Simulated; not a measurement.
# PbLi2Pd, PBE: a self-consistent calculation at fixed positions

Program: an electronic-structure code (development build), plane waves with its own PAW datasets. The cell is a known structure type with other elements put in, at an estimated volume. It was generated, and needn't be a real material.

## Input

Lengths are in Å, energies in eV and positions fractional. Keys for the starting density, mixing and convergence are left out.

```yaml
crystal:
  lattice:
    - [0.0, 3.241188, 3.241188]
    - [3.241188, 0.0, 3.241188]
    - [3.241188, 3.241188, 0.0]
  atoms:
    - { symbol: Pb, position: [0.0, 0.0, 0.0] }
    - { symbol: Li, position: [0.25, 0.25, 0.25] }
    - { symbol: Li, position: [0.5, 0.5, 0.5] }
    - { symbol: Pd, position: [0.75, 0.75, 0.75] }
kpoints:
  mp_grid: { grid: [5, 5, 5], shift: [0.0, 0.0, 0.0] }
magnetization:
  spin_polarized: false
scf:
  occupations: { method: fermi_dirac }
  lower_state_search: "off"
hamiltonian:
  pseudopotentials: { kind: paw }
  xc: pbe
basis:
  ecutwfc: 420
```

## Result

- Free energy: -19290.3444 eV per cell, -4822.5861 eV per atom (its zero depends on the PAW datasets)
- Energy extrapolated to zero smearing: -19290.3117 eV per cell
- Valence electrons: 38
- k-points at the start of the run: 10
- Spin: not polarised

Electrons near each atom are the smooth valence density's integral over a sphere (radii in Å: Pb 1.40, Li 1.40, Pd 1.40). The spheres may overlap, only waves up to 11 Å⁻¹ are summed, and the values aren't ionic charges.

| Atom | Electrons |
|---|---|
| Pb 1 | 12.17 |
| Li 2 | 2.75 |
| Li 3 | 2.72 |
| Pd 4 | 17.31 |

Long-wave Fourier components of the smooth valence density, as the integral over the cell of the density times exp(-iG·r), in electrons:

| h k l | d, Å | Re | Im |
|---|---|---|---|
| 0 0 1 | 3.743 | 7.03 | 11.4 |
| 0 1 0 | 3.743 | 7.03 | 11.4 |
| 1 0 0 | 3.743 | 7.03 | 11.4 |
| 1 1 1 | 3.743 | 7.03 | -11.4 |
| 0 1 1 | 3.241 | -4.27 | 0.00 |
| 1 0 1 | 3.241 | -4.27 | 0.00 |
| 1 1 0 | 3.241 | -4.27 | 0.00 |
| 0 1 -1 | 2.292 | 17.3 | 0.00 |
| 1 0 -1 | 2.292 | 17.3 | 0.00 |
| 1 1 2 | 2.292 | 17.3 | 0.00 |
| 1 2 1 | 2.292 | 17.3 | 0.00 |
| 1 -1 0 | 2.292 | 17.3 | 0.00 |
| 2 1 1 | 2.292 | 17.3 | 0.00 |
| 0 1 2 | 1.954 | 2.59 | -5.66 |

This state isn't known to be the ground state.
